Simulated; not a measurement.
# Si4Gd4Co2, LDA: a self-consistent calculation at fixed positions

Program: an electronic-structure code (development build), plane waves with its own PAW datasets. The cell is disordered. It was generated, and needn't be a real material.

## Input

Lengths are in Å, energies in eV and positions fractional. Keys for the starting density, mixing and convergence are left out.

```yaml
crystal:
  lattice:
    - [5.985537, -1.078436, 1.306588]
    - [-0.560707, 6.244618, -0.393707]
    - [0.608737, -1.183502, 5.681927]
  atoms:
    - { symbol: Si, position: [0.64474, 0.383513, 0.574522] }
    - { symbol: Si, position: [0.818356, 0.150401, 0.234964] }
    - { symbol: Gd, position: [0.203494, 0.124612, 0.57119] }
    - { symbol: Gd, position: [0.661934, 0.786384, 0.461008] }
    - { symbol: Gd, position: [0.844968, 0.440594, 0.946889] }
    - { symbol: Gd, position: [0.282001, 0.351592, 0.109071] }
    - { symbol: Co, position: [0.825142, 0.863996, 0.880626] }
    - { symbol: Co, position: [0.134859, 0.660207, 0.552881] }
    - { symbol: Si, position: [0.300278, 0.669545, 0.859857] }
    - { symbol: Si, position: [0.495367, 0.019116, 0.103022] }
kpoints:
  mp_grid: { grid: [3, 3, 4], shift: [0.0, 0.0, 0.0] }
magnetization:
  spin_polarized: false
scf:
  occupations: { method: tetrahedron }
  lower_state_search: "off"
hamiltonian:
  pseudopotentials: { kind: paw }
  xc: lda
basis:
  ecutwfc: 420
```

## Result

- Free energy: -49039.4483 eV per cell, -4903.9448 eV per atom (its zero depends on the PAW datasets)
- Valence electrons: 122
- k-points at the start of the run: 19
- Spin: not polarised

Electrons near each atom are the smooth valence density's integral over a sphere (radii in Å: Si 1.40, Gd 1.40, Co 1.39). The spheres may overlap, only waves up to 11 Å⁻¹ are summed, and the values aren't ionic charges.

| Atom | Electrons |
|---|---|
| Si 1 | 3.42 |
| Si 2 | 3.79 |
| Gd 3 | 16.03 |
| Gd 4 | 16.01 |
| Gd 5 | 16.12 |
| Gd 6 | 16.09 |
| Co 7 | 16.72 |
| Co 8 | 16.58 |
| Si 9 | 3.38 |
| Si 10 | 3.59 |

Long-wave Fourier components of the smooth valence density, as its integral over the cell times exp(-iG·r), in electrons:

| h k l | d, Å | Re | Im |
|---|---|---|---|
| 0 1 0 | 5.926 | -6.13 | 9.12 |
| 1 0 0 | 5.735 | 15.0 | 0.30 |
| 0 0 1 | 5.379 | -3.77 | 12.8 |
| 1 0 1 | 4.646 | -2.67 | 33.0 |
| 1 -1 0 | 4.601 | 17.6 | 3.55 |
| 0 1 -1 | 4.446 | -0.34 | -23.0 |
| 1 -1 1 | 4.440 | 11.3 | -0.94 |
| 1 1 0 | 3.766 | -26.5 | 9.14 |
| 0 1 1 | 3.639 | -22.4 | -13.0 |
| 1 0 -1 | 3.458 | 9.12 | 3.93 |
| 1 1 1 | 3.180 | -1.45 | 9.05 |
| 1 1 -1 | 2.998 | -1.06 | 2.82 |
| 2 -1 1 | 2.992 | 16.1 | -9.12 |
| 1 -2 1 | 2.987 | -13.0 | 14.7 |

This state isn't known to be the ground state.
